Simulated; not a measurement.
# Fe2Li2As2, r2SCAN: a self-consistent calculation at fixed positions

Program: an electronic-structure code (development build), plane waves with its own PAW datasets. The cell is strained, with displaced atoms. It was generated, and needn't be a real material.

## Input

Lengths are in Å, energies in eV and positions fractional. Keys for the starting density, mixing and convergence are left out.

```yaml
crystal:
  lattice:
    - [3.772277, 0.002596, -0.000533]
    - [0.002596, 3.772368, -0.000509]
    - [-0.000897, -0.000856, 6.345276]
  atoms:
    - { symbol: Fe, position: [0.948874, 0.007701, 0.036383] }
    - { symbol: Fe, position: [0.468305, 0.529312, 0.975927] }
    - { symbol: Li, position: [0.467957, 0.005237, 0.754366] }
    - { symbol: Li, position: [0.017508, 0.495495, 0.254953] }
    - { symbol: As, position: [0.433736, 0.028206, 0.255555] }
    - { symbol: As, position: [0.933655, 0.495295, 0.753135] }
kpoints:
  mp_grid: { grid: [5, 5, 3], shift: [0.0, 0.0, 0.0] }
magnetization:
  spin_polarized: false
scf:
  occupations: { method: fermi_dirac }
  lower_state_search: "off"
hamiltonian:
  pseudopotentials: { kind: paw }
  xc: r2scan
basis:
  ecutwfc: 500
```

## Result

- Free energy: -19111.1319 eV per cell, -3185.1887 eV per atom (its zero depends on the PAW datasets)
- Energy extrapolated to zero smearing: -19111.0496 eV per cell
- Valence electrons: 68
- k-points at the start of the run: 38
- Spin: not polarised

Electrons near each atom are the smooth valence density's integral over a sphere (radii in Å: Fe 1.40, Li 1.40, As 1.40). The spheres may overlap, only waves up to 11 Å⁻¹ are summed, and the values aren't ionic charges.

| Atom | Electrons |
|---|---|
| Fe 1 | 16.01 |
| Fe 2 | 16.02 |
| Li 3 | 3.16 |
| Li 4 | 3.23 |
| As 5 | 14.30 |
| As 6 | 14.27 |

Long-wave Fourier components of the smooth valence density, as its integral over the cell times exp(-iG·r), in electrons:

| h k l | d, Å | Re | Im |
|---|---|---|---|
| 0 0 1 | 6.345 | 28.8 | -1.12 |
| 0 1 0 | 3.772 | 0.02 | -0.77 |
| 1 0 0 | 3.772 | -0.38 | 0.86 |
| 0 1 -1 | 3.243 | 1.58 | 23.3 |
| 1 0 -1 | 3.243 | 7.04 | -9.50 |
| 0 1 1 | 3.242 | -2.47 | -19.9 |
| 1 0 1 | 3.242 | -7.29 | 12.6 |
| 0 0 2 | 3.173 | -2.77 | -0.33 |
| 1 1 0 | 2.669 | 0.14 | -3.33 |
| 1 -1 0 | 2.666 | 0.19 | -1.00 |
| 1 1 -1 | 2.461 | 16.8 | 2.80 |
| 1 1 1 | 2.460 | 22.2 | 2.69 |
| 1 -1 -1 | 2.458 | 19.1 | 8.85 |
| 1 -1 1 | 2.458 | 17.7 | 5.78 |

This state isn't known to be the ground state.
